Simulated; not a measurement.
# Os2Mo6, r2SCAN +U: a self-consistent calculation at fixed positions

Program: an electronic-structure code (development build), plane waves with its own PAW datasets. The cell matches entry 1522994 of the Crystallography Open Database, at 0.962 times its volume per atom.

## Input

Lengths are in Å, energies in eV and positions fractional. Keys for the starting density, mixing and convergence are left out.

```yaml
crystal:
  lattice:
    - [4.90479256, 0.0, 0.0]
    - [0.0, 4.90479256, 0.0]
    - [0.0, 0.0, 4.90479256]
  atoms:
    - { symbol: Os, position: [0.0, 0.0, 0.0] }
    - { symbol: Os, position: [0.5, 0.5, 0.5] }
    - { symbol: Mo, position: [0.25, 0.0, 0.5] }
    - { symbol: Mo, position: [0.5, 0.75, 0.0] }
    - { symbol: Mo, position: [0.75, 0.0, 0.5] }
    - { symbol: Mo, position: [0.5, 0.25, 0.0] }
    - { symbol: Mo, position: [0.0, 0.5, 0.75] }
    - { symbol: Mo, position: [0.0, 0.5, 0.25] }
kpoints:
  mp_grid: { grid: [4, 4, 4], shift: [0.0, 0.0, 0.0] }
magnetization:
  spin_polarized: false
scf:
  occupations: { method: gaussian, width: 0.044 }
  lower_state_search: "off"
hamiltonian:
  pseudopotentials: { kind: paw }
  xc: r2scan
  hubbard:
    projectors: all-electron-ortho-atomic
    sites: [{ species: Mo, l: d, u_eff: 1.22 }]
basis:
  ecutwfc: 500
```

## Result

- Free energy: -52591.2216 eV per cell, -6573.9027 eV per atom (its zero depends on the PAW datasets)
- Energy extrapolated to zero smearing: -52591.2172 eV per cell
- Valence electrons: 116
- k-points at the start of the run: 10
- Spin: not polarised

Electrons near each atom are the smooth valence density's integral over a sphere (radii in Å: Os 1.40, Mo 1.40). The spheres may overlap, only waves up to 11 Å⁻¹ are summed, and the values aren't ionic charges.

| Atom | Electrons |
|---|---|
| Os 1 | 15.19 |
| Os 2 | 15.19 |
| Mo 3 | 13.04 |
| Mo 4 | 13.04 |
| Mo 5 | 13.04 |
| Mo 6 | 13.04 |
| Mo 7 | 13.04 |
| Mo 8 | 13.04 |

Eigenvalues of the Hubbard occupation matrices (for one spin):

- Mo 3 4d: 0.45 0.52 0.52 0.55 0.60
- Mo 4 4d: 0.45 0.52 0.52 0.55 0.60
- Mo 5 4d: 0.45 0.52 0.52 0.55 0.60
- Mo 6 4d: 0.45 0.52 0.52 0.55 0.60
- Mo 7 4d: 0.45 0.52 0.52 0.55 0.60
- Mo 8 4d: 0.45 0.52 0.52 0.55 0.60

Long-wave Fourier components of the smooth valence density, as its integral over the cell times exp(-iG·r), in electrons:

| h k l | d, Å | Re | Im |
|---|---|---|---|
| 0 1 1 | 3.468 | 3.06 | 0.00 |
| 0 1 -1 | 3.468 | 3.06 | 0.00 |
| 1 0 1 | 3.468 | 3.06 | 0.00 |
| 1 0 -1 | 3.468 | 3.06 | 0.00 |
| 1 1 0 | 3.468 | 3.06 | 0.00 |
| 1 -1 0 | 3.468 | 3.06 | 0.00 |
| 0 0 2 | 2.452 | 26.5 | 0.00 |
| 0 2 0 | 2.452 | 26.5 | 0.00 |
| 2 0 0 | 2.452 | 26.5 | 0.00 |
| 0 1 2 | 2.193 | 20.2 | 0.00 |
| 0 1 -2 | 2.193 | 20.2 | 0.00 |
| 0 2 1 | 2.193 | -20.2 | 0.00 |
| 0 2 -1 | 2.193 | -20.2 | 0.00 |
| 1 0 2 | 2.193 | -20.2 | 0.00 |

This state isn't known to be the ground state.
